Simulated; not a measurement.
# GdB2Ru3, RPBE: a self-consistent calculation at fixed positions

Program: an electronic-structure code (development build), plane waves with its own PAW datasets. The cell is disordered. It was generated, and needn't be a real material.

## Input

Lengths are in Å, energies in eV and positions fractional. Keys for the starting density, mixing and convergence are left out.

```yaml
crystal:
  lattice:
    - [4.644987, 0.614601, 0.066519]
    - [0.816412, 3.541165, 0.721017]
    - [0.389308, 0.475664, 5.155657]
  atoms:
    - { symbol: Gd, position: [0.922824, 0.153995, 0.914821] }
    - { symbol: B, position: [0.56431, 0.807987, 0.977206] }
    - { symbol: B, position: [0.395084, 0.27959, 0.252114] }
    - { symbol: Ru, position: [0.620803, 0.595531, 0.399549] }
    - { symbol: Ru, position: [0.056031, 0.973307, 0.435827] }
    - { symbol: Ru, position: [0.343358, 0.503031, 0.827744] }
kpoints:
  mp_grid: { grid: [4, 5, 4], shift: [0.0, 0.0, 0.0] }
magnetization:
  spin_polarized: false
scf:
  occupations: { method: tetrahedron }
  lower_state_search: "off"
hamiltonian:
  pseudopotentials: { kind: paw }
  xc: rpbe
basis:
  ecutwfc: 420
```

## Result

- Free energy: -27304.5245 eV per cell, -4550.7541 eV per atom (its zero depends on the PAW datasets)
- Valence electrons: 72
- k-points at the start of the run: 42
- Spin: not polarised

Electrons near each atom are the smooth valence density's integral over a sphere (radii in Å: Gd 1.40, B 1.15, Ru 1.40). The spheres may overlap, only waves up to 11 Å⁻¹ are summed, and the values aren't ionic charges.

| Atom | Electrons |
|---|---|
| Gd 1 | 16.44 |
| B 2 | 2.94 |
| B 3 | 2.84 |
| Ru 4 | 15.59 |
| Ru 5 | 15.44 |
| Ru 6 | 15.82 |

Long-wave Fourier components of the smooth valence density, as its integral over the cell times exp(-iG·r), in electrons:

| h k l | d, Å | Re | Im |
|---|---|---|---|
| 0 0 1 | 4.957 | -1.90 | 4.12 |
| 1 0 0 | 4.396 | 4.24 | -0.18 |
| 0 1 0 | 3.335 | -2.05 | -1.64 |
| 1 0 -1 | 3.294 | -5.12 | -2.99 |
| 1 0 1 | 3.284 | 8.37 | 0.31 |
| 1 1 0 | 3.224 | 26.3 | -8.46 |
| 0 1 1 | 3.218 | 5.60 | -17.0 |
| 1 1 1 | 3.114 | -10.5 | 13.5 |
| 0 0 2 | 2.479 | 7.59 | 27.7 |
| 0 1 -1 | 2.465 | -6.69 | -6.53 |
| 1 1 -1 | 2.421 | 7.38 | 2.17 |
| 0 1 2 | 2.327 | 10.5 | -2.31 |
| 1 -1 0 | 2.312 | 18.8 | 9.57 |
| 1 1 2 | 2.286 | 12.2 | 6.68 |

This state isn't known to be the ground state.
